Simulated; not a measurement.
# S4Cr4Sb2, PBE: a self-consistent calculation at fixed positions

Program: an electronic-structure code (development build), plane waves with its own PAW datasets. The cell is a known structure type with other elements put in, then strained and with its atoms displaced. It was generated, and needn't be a real material.

## Input

Lengths are in Å, energies in eV and positions fractional. Keys for the starting density, mixing and convergence are left out.

```yaml
crystal:
  lattice:
    - [6.328469, -0.08147, -0.042027]
    - [-0.03983, 3.116997, 0.007708]
    - [-2.480046, 0.053018, 8.888633]
  atoms:
    - { symbol: S, position: [0.281621, 0.160469, 0.976231] }
    - { symbol: S, position: [0.703731, 0.77253, 0.015655] }
    - { symbol: Cr, position: [0.685288, 0.276981, 0.47332] }
    - { symbol: Cr, position: [0.327441, 0.725292, 0.50067] }
    - { symbol: Sb, position: [0.957331, 0.225897, 0.326461] }
    - { symbol: Sb, position: [0.010481, 0.685119, 0.671002] }
    - { symbol: S, position: [0.504282, 0.2743, 0.712803] }
    - { symbol: S, position: [0.484362, 0.798973, 0.297198] }
    - { symbol: Cr, position: [0.90598, 0.243842, 0.880026] }
    - { symbol: Cr, position: [0.080742, 0.674283, 0.093811] }
kpoints:
  mp_grid: { grid: [3, 6, 2], shift: [0.5, 0.0, 0.0] }
magnetization:
  spin_polarized: false
scf:
  occupations: { method: fermi_dirac, width: 0.0643 }
  lower_state_search: "off"
hamiltonian:
  pseudopotentials: { kind: paw }
  xc: pbe
total_charge: 2
basis:
  ecutwfc: 420
```

## Result

- Free energy: -30111.6123 eV per cell, -3011.1612 eV per atom (its zero depends on the PAW datasets)
- Energy extrapolated to zero smearing: -30111.5522 eV per cell
- Valence electrons: 108
- k-points at the start of the run: 20
- Spin: not polarised

Electrons near each atom are the smooth valence density's integral over a sphere (radii in Å: S 1.32, Cr 1.40, Sb 1.40). The spheres may overlap, only waves up to 11 Å⁻¹ are summed, and the values aren't ionic charges.

| Atom | Electrons |
|---|---|
| S 1 | 5.16 |
| S 2 | 5.10 |
| Cr 3 | 13.40 |
| Cr 4 | 13.14 |
| Sb 5 | 13.03 |
| Sb 6 | 13.05 |
| S 7 | 5.06 |
| S 8 | 5.25 |
| Cr 9 | 13.43 |
| Cr 10 | 13.34 |

Long-wave Fourier components of the smooth valence density, as its integral over the cell times exp(-iG·r), in electrons:

| h k l | d, Å | Re | Im |
|---|---|---|---|
| 0 0 1 | 8.872 | -10.7 | -0.17 |
| 1 0 0 | 6.083 | 23.5 | 3.43 |
| 1 0 -1 | 5.819 | 17.4 | -3.38 |
| 1 0 1 | 4.476 | 13.0 | 0.60 |
| 0 0 2 | 4.436 | 15.4 | 5.17 |
| 1 0 -2 | 4.172 | 3.27 | -0.81 |
| 1 0 2 | 3.191 | -24.6 | -4.22 |
| 2 0 -1 | 3.156 | 10.9 | -5.25 |
| 0 1 0 | 3.116 | -7.17 | -1.42 |
| 2 0 0 | 3.042 | 14.0 | 5.01 |
| 1 0 -3 | 3.004 | 16.0 | -0.50 |
| 0 0 3 | 2.957 | 0.72 | -5.91 |
| 0 1 1 | 2.944 | 1.93 | -1.93 |
| 0 1 -1 | 2.936 | 2.60 | 2.62 |

This state isn't known to be the ground state.
